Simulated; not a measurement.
# AsAl2, PBE: a self-consistent calculation at fixed positions

Program: an electronic-structure code (development build), plane waves with its own PAW datasets. The cell is a known structure type with other elements put in, then strained and with its atoms displaced. It was generated, and needn't be a real material.

## Input

Lengths are in Å, energies in eV and positions fractional. Keys for the starting density, mixing and convergence are left out.

```yaml
crystal:
  lattice:
    - [-0.029377, 3.041253, 3.048306]
    - [3.154717, -0.084638, 3.103568]
    - [3.085542, 3.027339, -0.015463]
  atoms:
    - { symbol: As, position: [0.95871, 0.991476, 0.062892] }
    - { symbol: Al, position: [0.240941, 0.241219, 0.205193] }
    - { symbol: Al, position: [0.841218, 0.726519, 0.652657] }
kpoints:
  mp_grid: { grid: [5, 5, 5], shift: [0.0, 0.0, 0.0] }
magnetization:
  spin_polarized: false
scf:
  occupations: { method: fermi_dirac, width: 0.1239 }
  lower_state_search: "off"
hamiltonian:
  pseudopotentials: { kind: paw }
  xc: pbe
basis:
  ecutwfc: 420
```

## Result

- Free energy: -5929.1976 eV per cell, -1976.3992 eV per atom (its zero depends on the PAW datasets)
- Energy extrapolated to zero smearing: -5929.1469 eV per cell
- Valence electrons: 21
- k-points at the start of the run: 63
- Spin: not polarised

Electrons near each atom are the smooth valence density's integral over a sphere (radii in Å: As 1.40, Al 1.40). The spheres may overlap, only waves up to 11 Å⁻¹ are summed, and the values aren't ionic charges.

| Atom | Electrons |
|---|---|
| As 1 | 14.39 |
| Al 2 | 2.08 |
| Al 3 | 2.30 |

Long-wave Fourier components of the smooth valence density, as its integral over the cell times exp(-iG·r), in electrons:

| h k l | d, Å | Re | Im |
|---|---|---|---|
| 0 1 0 | 3.658 | 11.1 | 0.61 |
| 1 0 0 | 3.571 | 11.3 | 2.73 |
| 0 0 1 | 3.551 | 9.92 | -4.44 |
| 1 1 1 | 3.527 | 10.9 | -1.00 |
| 0 1 1 | 3.133 | 8.81 | -4.10 |
| 1 1 0 | 3.083 | 8.75 | 3.34 |
| 1 0 1 | 3.075 | 9.13 | -1.62 |
| 1 -1 0 | 2.230 | 7.79 | 1.63 |
| 1 2 1 | 2.211 | 7.82 | -0.26 |
| 0 1 -1 | 2.202 | 6.92 | 3.45 |
| 1 0 -1 | 2.184 | 6.06 | 4.83 |
| 1 1 2 | 2.161 | 6.67 | -3.68 |
| 2 1 1 | 2.153 | 7.46 | 1.33 |
| 0 2 1 | 1.911 | 6.45 | -2.07 |

This state isn't known to be the ground state.
